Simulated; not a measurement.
# CaF6Pd, PBE: a self-consistent calculation at fixed positions

Program: an electronic-structure code (development build), plane waves with its own PAW datasets. The cell is strained, with displaced atoms. It was generated, and needn't be a real material.

## Input

Lengths are in Å, energies in eV and positions fractional. Keys for the starting density, mixing and convergence are left out.

```yaml
crystal:
  lattice:
    - [2.562957, 4.455849, 0.079687]
    - [-2.565811, 4.457496, 0.025016]
    - [-2.51363, 1.543023, 4.901021]
  atoms:
    - { symbol: Ca, position: [0.517485, 0.989407, 0.50192] }
    - { symbol: F, position: [0.274434, 0.823306, 0.814879] }
    - { symbol: F, position: [0.899421, 0.473334, 0.773089] }
    - { symbol: F, position: [0.637159, 0.119203, 0.770165] }
    - { symbol: F, position: [0.757597, 0.127531, 0.23275] }
    - { symbol: F, position: [0.072206, 0.573377, 0.192478] }
    - { symbol: F, position: [0.354097, 0.874607, 0.207952] }
    - { symbol: Pd, position: [0.03275, 0.988568, 0.996811] }
kpoints:
  mp_grid: { grid: [4, 5, 4], shift: [0.5, 0.0, 0.0] }
magnetization:
  spin_polarized: false
scf:
  occupations: { method: fermi_dirac }
  lower_state_search: "off"
hamiltonian:
  pseudopotentials: { kind: paw }
  xc: pbe
basis:
  ecutwfc: 420
```

## Result

- Free energy: -13639.9921 eV per cell, -1704.9990 eV per atom (its zero depends on the PAW datasets)
- Energy extrapolated to zero smearing: -13639.9921 eV per cell
- Valence electrons: 70
- k-points at the start of the run: 40
- Spin: not polarised

Electrons near each atom are the smooth valence density's integral over a sphere (radii in Å: Ca 1.40, F 0.96, Pd 1.40). The spheres may overlap, only waves up to 11 Å⁻¹ are summed, and the values aren't ionic charges.

| Atom | Electrons |
|---|---|
| Ca 1 | 8.76 |
| F 2 | 6.82 |
| F 3 | 6.73 |
| F 4 | 6.69 |
| F 5 | 6.71 |
| F 6 | 6.75 |
| F 7 | 6.81 |
| Pd 8 | 18.84 |

Long-wave Fourier components of the smooth valence density, as its integral over the cell times exp(-iG·r), in electrons:

| h k l | d, Å | Re | Im |
|---|---|---|---|
| 0 0 1 | 4.909 | 16.1 | 0.46 |
| 1 0 0 | 4.289 | 8.64 | -1.11 |
| 0 1 1 | 4.249 | 9.65 | 1.68 |
| 1 1 0 | 4.238 | 9.32 | -0.39 |
| 1 1 1 | 3.852 | 24.7 | -3.86 |
| 0 1 0 | 3.818 | 23.9 | 4.25 |
| 1 0 -1 | 3.755 | 23.7 | -4.60 |
| 1 0 1 | 2.877 | 13.6 | -6.70 |
| 0 1 2 | 2.827 | 12.7 | 2.91 |
| 1 1 -1 | 2.806 | 12.9 | -1.31 |
| 1 2 1 | 2.571 | 1.86 | -0.27 |
| 2 1 0 | 2.569 | -2.18 | -4.43 |
| 1 -1 -1 | 2.564 | 1.86 | -3.45 |
| 1 1 2 | 2.484 | 5.80 | 0.92 |

This state isn't known to be the ground state.
